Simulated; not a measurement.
# Rb2Sc2S2, a composed functional: a self-consistent calculation at fixed positions

Program: an electronic-structure code (development build), plane waves with its own PAW datasets. The cell is a known structure type with other elements put in, then strained and with its atoms displaced. It was generated, and needn't be a real material.

## Input

Lengths are in Å, energies in eV and positions fractional. Keys for the starting density, mixing and convergence are left out.

```yaml
crystal:
  lattice:
    - [4.595972, -0.007858, -0.007284]
    - [-0.007858, 4.608918, 0.005656]
    - [-0.011725, 0.009104, 7.406898]
  atoms:
    - { symbol: Rb, position: [0.004486, 0.501087, 0.640859] }
    - { symbol: Rb, position: [0.504191, 0.00391, 0.353784] }
    - { symbol: Sc, position: [0.002234, 0.996873, 0.99535] }
    - { symbol: Sc, position: [0.510252, 0.498932, 0.999854] }
    - { symbol: S, position: [0.011197, 0.509036, 0.208346] }
    - { symbol: S, position: [0.514042, 0.998787, 0.787795] }
kpoints:
  mp_grid: { grid: [2, 2, 2], shift: [0, 0, 0] }
magnetization:
  spin_polarized: false
scf:
  occupations: { method: gaussian, width: 0.1028 }
hamiltonian:
  pseudopotentials: { kind: paw }
  xc:
    exchange: pbe
    correlation: pbe
    exx: { coeff: 0.457, omega: 0.117 }
basis:
  ecutwfc: 420
```

## Result

The hybrid ran on the mesh above. Its free energy and density were then corrected to a 4×4×3 mesh, by adding the change that a PBE run showed between the two meshes.

- Free energy: -12625.7527 eV per cell, -2104.2921 eV per atom (its zero depends on the PAW datasets)
- Valence electrons: 52
- k-points at the start of the run: 8
- Spin: not polarised

Electrons near each atom are the smooth valence density's integral over a sphere (radii in Å: Rb 1.40, Sc 1.40, S 1.32). The spheres may overlap, only waves up to 11 Å⁻¹ are summed, and the values aren't ionic charges.

| Atom | Electrons |
|---|---|
| Rb 1 | 7.53 |
| Rb 2 | 7.53 |
| Sc 3 | 9.46 |
| Sc 4 | 9.45 |
| S 5 | 5.35 |
| S 6 | 5.35 |

Long-wave Fourier components of the smooth valence density, as its integral over the cell times exp(-iG·r), in electrons:

| h k l | d, Å | Re | Im |
|---|---|---|---|
| 0 0 1 | 7.407 | 12.8 | 0.17 |
| 0 1 0 | 4.609 | 0.01 | 0.28 |
| 1 0 0 | 4.596 | 0.03 | 0.51 |
| 0 1 1 | 3.917 | 0.09 | -0.80 |
| 1 0 -1 | 3.911 | 0.31 | -1.05 |
| 0 1 -1 | 3.909 | 0.01 | 1.25 |
| 1 0 1 | 3.900 | -0.39 | 1.87 |
| 0 0 2 | 3.703 | 6.09 | 0.21 |
| 1 -1 0 | 3.260 | -2.11 | -0.25 |
| 1 1 0 | 3.249 | -2.05 | 0.70 |
| 1 -1 -1 | 2.988 | 16.6 | -0.92 |
| 1 -1 1 | 2.979 | 16.0 | -0.38 |
| 1 1 -1 | 2.976 | 16.1 | -0.64 |
| 1 1 1 | 2.975 | 16.4 | -0.16 |

This state isn't known to be the ground state.
